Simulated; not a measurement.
# Ni10Yb2, PBE: a self-consistent calculation at fixed positions

Program: an electronic-structure code (development build), plane waves with its own PAW datasets. The cell matches entry 1538923 of the Crystallography Open Database, at 1.041 times its volume per atom.

## Input

Lengths are in Å, energies in eV and positions fractional. Keys for the starting density, mixing and convergence are left out.

```yaml
crystal:
  lattice:
    - [4.89122173, 0.0, 4.02973427]
    - [-2.44561087, 4.2359237, 0.0]
    - [4.89122173, 0.0, -4.02973427]
  atoms:
    - { symbol: Ni, position: [0.0, 0.0, 0.5] }
    - { symbol: Ni, position: [0.5, 0.0, 0.0] }
    - { symbol: Ni, position: [0.0, 0.5, 0.5] }
    - { symbol: Ni, position: [0.5, 0.5, 0.0] }
    - { symbol: Ni, position: [0.25, 0.5, 0.75] }
    - { symbol: Ni, position: [0.75, 0.5, 0.25] }
    - { symbol: Ni, position: [0.16665, 0.6667, 0.16665] }
    - { symbol: Ni, position: [0.66665, 0.6667, 0.66665] }
    - { symbol: Ni, position: [0.3333, 0.3333, 0.3333] }
    - { symbol: Ni, position: [0.8333, 0.3333, 0.8333] }
    - { symbol: Yb, position: [0.0, 0.0, 0.0] }
    - { symbol: Yb, position: [0.5, 0.0, 0.5] }
kpoints:
  mp_grid: { grid: [3, 4, 3], shift: [0.0, 0.0, 0.0] }
magnetization:
  spin_polarized: true
scf:
  occupations: { method: fermi_dirac }
hamiltonian:
  pseudopotentials: { kind: paw }
  xc: pbe
basis:
  ecutwfc: 420
```

## Result

- Free energy: -85989.9721 eV per cell, -7165.8310 eV per atom (its zero depends on the PAW datasets)
- Energy extrapolated to zero smearing: -85989.5904 eV per cell
- Valence electrons: 228
- k-points at the start of the run: 14
- Spin: collinear

Electrons near each atom are the smooth valence density's integral over a sphere (radii in Å: Ni 1.38, Yb 1.40). The spheres may overlap, only waves up to 11 Å⁻¹ are summed, and the values aren't ionic charges. The spin moments are the program's own, from other spheres that don't overlap.

| Atom | Electrons | Spin moment, μB |
|---|---|---|
| Ni 1 | 17.84 | -0.44 |
| Ni 2 | 17.84 | -0.44 |
| Ni 3 | 17.84 | -0.44 |
| Ni 4 | 17.84 | -0.44 |
| Ni 5 | 17.84 | -0.43 |
| Ni 6 | 17.84 | -0.43 |
| Ni 7 | 17.84 | -0.38 |
| Ni 8 | 17.84 | -0.38 |
| Ni 9 | 17.84 | -0.38 |
| Ni 10 | 17.84 | -0.38 |
| Yb 11 | 22.07 | -0.32 |
| Yb 12 | 22.07 | -0.32 |

Long-wave Fourier components of the smooth valence density, as its integral over the cell times exp(-iG·r), in electrons:

| h k l | d, Å | Re | Im |
|---|---|---|---|
| 0 1 0 | 4.236 | -23.3 | 0.00 |
| 1 -1 1 | 4.236 | -23.3 | -0.01 |
| 1 0 1 | 4.236 | -23.3 | -0.01 |
| 1 0 -1 | 4.030 | 7.55 | 0.00 |
| 1 1 -1 | 2.920 | 32.3 | 0.00 |
| 1 -1 -1 | 2.920 | 32.3 | 0.00 |
| 0 1 -2 | 2.920 | 32.2 | 0.01 |
| 2 -1 0 | 2.920 | 32.2 | -0.01 |
| 0 0 2 | 2.920 | 32.2 | -0.01 |
| 2 0 0 | 2.920 | 32.2 | -0.01 |
| 1 -2 1 | 2.446 | 52.6 | 0.02 |
| 1 1 1 | 2.446 | 52.6 | 0.02 |
| 2 -1 2 | 2.446 | 52.6 | 0.03 |
| 0 2 0 | 2.118 | 68.7 | 0.00 |

This state isn't known to be the ground state.
